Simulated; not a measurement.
# Cu3NbS4, a composed functional: a self-consistent calculation at fixed positions

Program: an electronic-structure code (development build), plane waves with its own PAW datasets. The cell is strained, with displaced atoms. It was generated, and needn't be a real material.

## Input

Lengths are in Å, energies in eV and positions fractional. Keys for the starting density, mixing and convergence are left out.

```yaml
crystal:
  lattice:
    - [5.490347, 0.001437, 0.00171]
    - [0.001437, 5.545644, 0.00758]
    - [0.00171, 0.00758, 5.591562]
  atoms:
    - { symbol: Cu, position: [0.540748, 0.977752, 0.007691] }
    - { symbol: Cu, position: [0.04487, 0.488516, 0.003718] }
    - { symbol: Cu, position: [0.979075, 0.011876, 0.471674] }
    - { symbol: Nb, position: [0.97248, 0.01785, 0.016932] }
    - { symbol: S, position: [0.231833, 0.230692, 0.242616] }
    - { symbol: S, position: [0.230619, 0.745669, 0.730284] }
    - { symbol: S, position: [0.772385, 0.795764, 0.247088] }
    - { symbol: S, position: [0.77125, 0.279204, 0.759764] }
kpoints:
  mp_grid: { grid: [2, 2, 2], shift: [0, 0, 0] }
magnetization:
  spin_polarized: false
scf:
  occupations: { method: fermi_dirac }
hamiltonian:
  pseudopotentials: { kind: paw }
  xc:
    exchange: pbe
    correlation: pbe
    exx: { coeff: 0.179, omega: 0.251 }
basis:
  ecutwfc: 420
```

## Result

The hybrid ran on the mesh above. Its free energy and density were then corrected to a 4×3×3 mesh, by adding the change that a PBE run showed between the two meshes.

- Free energy: -28039.9564 eV per cell, -3504.9945 eV per atom (its zero depends on the PAW datasets)
- Valence electrons: 94
- k-points at the start of the run: 8
- Spin: not polarised

Electrons near each atom are the smooth valence density's integral over a sphere (radii in Å: Cu 1.40, Nb 1.40, S 1.32). The spheres may overlap, only waves up to 11 Å⁻¹ are summed, and the values aren't ionic charges.

| Atom | Electrons |
|---|---|
| Cu 1 | 18.79 |
| Cu 2 | 18.78 |
| Cu 3 | 19.01 |
| Nb 4 | 12.00 |
| S 5 | 5.59 |
| S 6 | 5.26 |
| S 7 | 5.95 |
| S 8 | 5.42 |

Long-wave Fourier components of the smooth valence density, as the integral over the cell of the density times exp(-iG·r), in electrons:

| h k l | d, Å | Re | Im |
|---|---|---|---|
| 0 0 1 | 5.591 | 28.0 | -5.40 |
| 0 1 0 | 5.546 | 28.4 | -1.39 |
| 1 0 0 | 5.490 | 29.6 | 3.58 |
| 0 1 1 | 3.943 | -7.81 | -6.03 |
| 0 1 -1 | 3.932 | -6.99 | 6.98 |
| 1 0 1 | 3.919 | -6.70 | -3.75 |
| 1 0 -1 | 3.916 | -7.95 | 3.00 |
| 1 1 0 | 3.903 | -6.82 | 6.75 |
| 1 -1 0 | 3.901 | -5.94 | 17.5 |
| 1 1 1 | 3.204 | -36.0 | 13.0 |
| 1 -1 -1 | 3.201 | -37.0 | 24.1 |
| 1 -1 1 | 3.197 | -33.0 | -3.82 |
| 1 1 -1 | 3.197 | -38.8 | -4.27 |
| 0 0 2 | 2.796 | 38.4 | 0.94 |

This state isn't known to be the ground state.
